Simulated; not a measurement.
# ScF6, a composed functional: a self-consistent calculation at fixed positions

Program: an electronic-structure code (development build), plane waves with its own PAW datasets. The system is an isolated atom, molecule or cluster in a periodic box.

## Input

Lengths are in Å, energies in eV and positions fractional. Keys for the starting density, mixing and convergence are left out.

```yaml
crystal:
  lattice:
    - [12.555561, 0.0, 0.0]
    - [0.0, 12.592257, 0.0]
    - [0.0, 0.0, 12.965346]
  atoms:
    - { symbol: Sc, position: [0.500173034, 0.496225906, 0.503453528] }
    - { symbol: F, position: [0.665237351, 0.424912656, 0.520011155] }
    - { symbol: F, position: [0.419126638, 0.333787092, 0.506889389] }
    - { symbol: F, position: [0.334762649, 0.576089076, 0.479646697] }
    - { symbol: F, position: [0.576208786, 0.666212908, 0.495789203] }
    - { symbol: F, position: [0.516202314, 0.486275372, 0.324182077] }
    - { symbol: F, position: [0.483016641, 0.51410697, 0.675817923] }
kpoints:
  mp_grid: { grid: [1, 1, 1], shift: [0, 0, 0] }
magnetization:
  spin_polarized: true
scf:
  occupations: { method: fermi_dirac }
hamiltonian:
  pseudopotentials: { kind: paw }
  xc:
    exchange: pbe
    correlation: pbe
    exx: { coeff: 0.483, omega: 0.221 }
basis:
  ecutwfc: 420
```

## Result

- Free energy: -6974.7257 eV per cell, -996.3894 eV per atom (its zero depends on the PAW datasets)
- Energy extrapolated to zero smearing: -6974.7247 eV per cell
- Valence electrons: 53
- k-points at the start of the run: 1
- Spin: collinear
- Total spin moment of the cell: about 3.0 μB

Electrons near each atom are the smooth valence density's integral over a sphere (radii in Å: Sc 1.40, F 0.96). The spheres may overlap, only waves up to 11 Å⁻¹ are summed, and the values aren't ionic charges. The spin moments are the program's own, from other spheres that don't overlap.

| Atom | Electrons | Spin moment, μB |
|---|---|---|
| Sc 1 | 8.93 | -0.05 |
| F 2 | 6.66 | 0.06 |
| F 3 | 6.34 | 0.83 |
| F 4 | 6.58 | 0.32 |
| F 5 | 6.29 | 0.93 |
| F 6 | 6.39 | 0.74 |
| F 7 | 6.62 | 0.19 |

Long-wave Fourier components of the smooth valence density, as its integral over the cell times exp(-iG·r), in electrons:

| h k l | d, Å | Re | Im |
|---|---|---|---|
| 0 0 1 | 12.965 | -44.0 | 0.66 |
| 0 1 0 | 12.592 | -43.5 | -0.24 |
| 1 0 0 | 12.556 | -43.0 | -0.16 |
| 0 1 1 | 9.033 | 35.0 | -0.30 |
| 0 1 -1 | 9.033 | 34.7 | 0.84 |
| 1 0 1 | 9.020 | 34.4 | -0.51 |
| 1 0 -1 | 9.020 | 34.5 | 0.74 |
| 1 1 0 | 8.891 | 35.7 | 0.19 |
| 1 -1 0 | 8.891 | 35.1 | -0.07 |
| 1 1 1 | 7.333 | -27.1 | 0.33 |
| 1 1 -1 | 7.333 | -27.6 | -0.68 |
| 1 -1 1 | 7.333 | -27.3 | 0.73 |
| 1 -1 -1 | 7.333 | -26.7 | -0.45 |
| 0 0 2 | 6.483 | 27.0 | -0.86 |

This state isn't known to be the ground state.
